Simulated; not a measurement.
# La4Au4Ge4, a composed functional: a self-consistent calculation at fixed positions

Program: an electronic-structure code (development build), plane waves with its own PAW datasets. The cell is a slab in vacuum. It was generated, and needn't be a real material.

## Input

Lengths are in Å, energies in eV and positions fractional. Keys for the starting density, mixing and convergence are left out.

```yaml
crystal:
  lattice:
    - [4.530612, 0.0, 0.0]
    - [0.128841, 8.118252, 0.0]
    - [0.0, 0.0, 23.75854892]
  atoms:
    - { symbol: La, position: [0.458228, 0.041338, 0.47353638] }
    - { symbol: La, position: [0.97947, 0.068029, 0.64047032] }
    - { symbol: La, position: [0.388682, 0.577678, 0.47539552] }
    - { symbol: La, position: [0.992363, 0.504318, 0.64223404] }
    - { symbol: Au, position: [0.932941, 0.257617, 0.43534148] }
    - { symbol: Au, position: [0.485693, 0.297152, 0.58090977] }
    - { symbol: Au, position: [0.395575, 0.774813, 0.35776596] }
    - { symbol: Au, position: [0.899442, 0.759936, 0.53584536] }
    - { symbol: Ge, position: [0.908344, 0.76715, 0.42254649] }
    - { symbol: Ge, position: [0.470844, 0.811424, 0.59067085] }
    - { symbol: Ge, position: [0.400889, 0.278218, 0.36361322] }
    - { symbol: Ge, position: [0.906368, 0.28099, 0.54177083] }
kpoints:
  mp_grid: { grid: [4, 3, 1], shift: [0.5, 0.5, 0.0] }
magnetization:
  spin_polarized: false
scf:
  occupations: { method: fermi_dirac }
  lower_state_search: "off"
hamiltonian:
  pseudopotentials: { kind: paw }
  xc: { exchange: { b88: 0.18, pbe: 0.82 }, correlation: lda }
efield:
  axis: 3
  dipole_correction: true
  amplitude: 0.288
basis:
  ecutwfc: 420
```

## Result

- Free energy: -95608.9047 eV per cell, -7967.4087 eV per atom (its zero depends on the PAW datasets)
- Energy extrapolated to zero smearing: -95608.7033 eV per cell
- Valence electrons: 176
- k-points at the start of the run: 6
- Spin: not polarised

Electrons near each atom are the smooth valence density's integral over a sphere (radii in Å: La 1.40, Au 1.40, Ge 1.40). The spheres may overlap, only waves up to 11 Å⁻¹ are summed, and the values aren't ionic charges.

| Atom | Electrons |
|---|---|
| La 1 | 8.23 |
| La 2 | 8.21 |
| La 3 | 8.25 |
| La 4 | 8.20 |
| Au 5 | 17.93 |
| Au 6 | 18.21 |
| Au 7 | 17.72 |
| Au 8 | 18.03 |
| Ge 9 | 12.93 |
| Ge 10 | 13.01 |
| Ge 11 | 12.54 |
| Ge 12 | 13.62 |

Long-wave Fourier components of the smooth valence density, as its integral over the cell times exp(-iG·r), in electrons:

| h k l | d, Å | Re | Im |
|---|---|---|---|
| 0 0 1 | 23.759 | -145 | -1.55 |
| 0 0 2 | 11.879 | 73.3 | -0.31 |
| 0 1 0 | 8.118 | -0.71 | -1.71 |
| 0 0 3 | 7.920 | -2.68 | 6.72 |
| 0 1 1 | 7.682 | 7.78 | 0.39 |
| 0 1 -1 | 7.682 | -6.31 | 4.12 |
| 0 1 2 | 6.703 | -8.88 | -0.42 |
| 0 1 -2 | 6.703 | 7.13 | -5.76 |
| 0 0 4 | 5.940 | -33.8 | -14.6 |
| 0 1 3 | 5.669 | 3.47 | 0.04 |
| 0 1 -3 | 5.669 | -1.18 | 4.85 |
| 0 1 4 | 4.794 | 3.72 | 2.75 |
| 0 1 -4 | 4.794 | -6.39 | -1.22 |
| 0 0 5 | 4.752 | 33.5 | 18.1 |

This state isn't known to be the ground state.
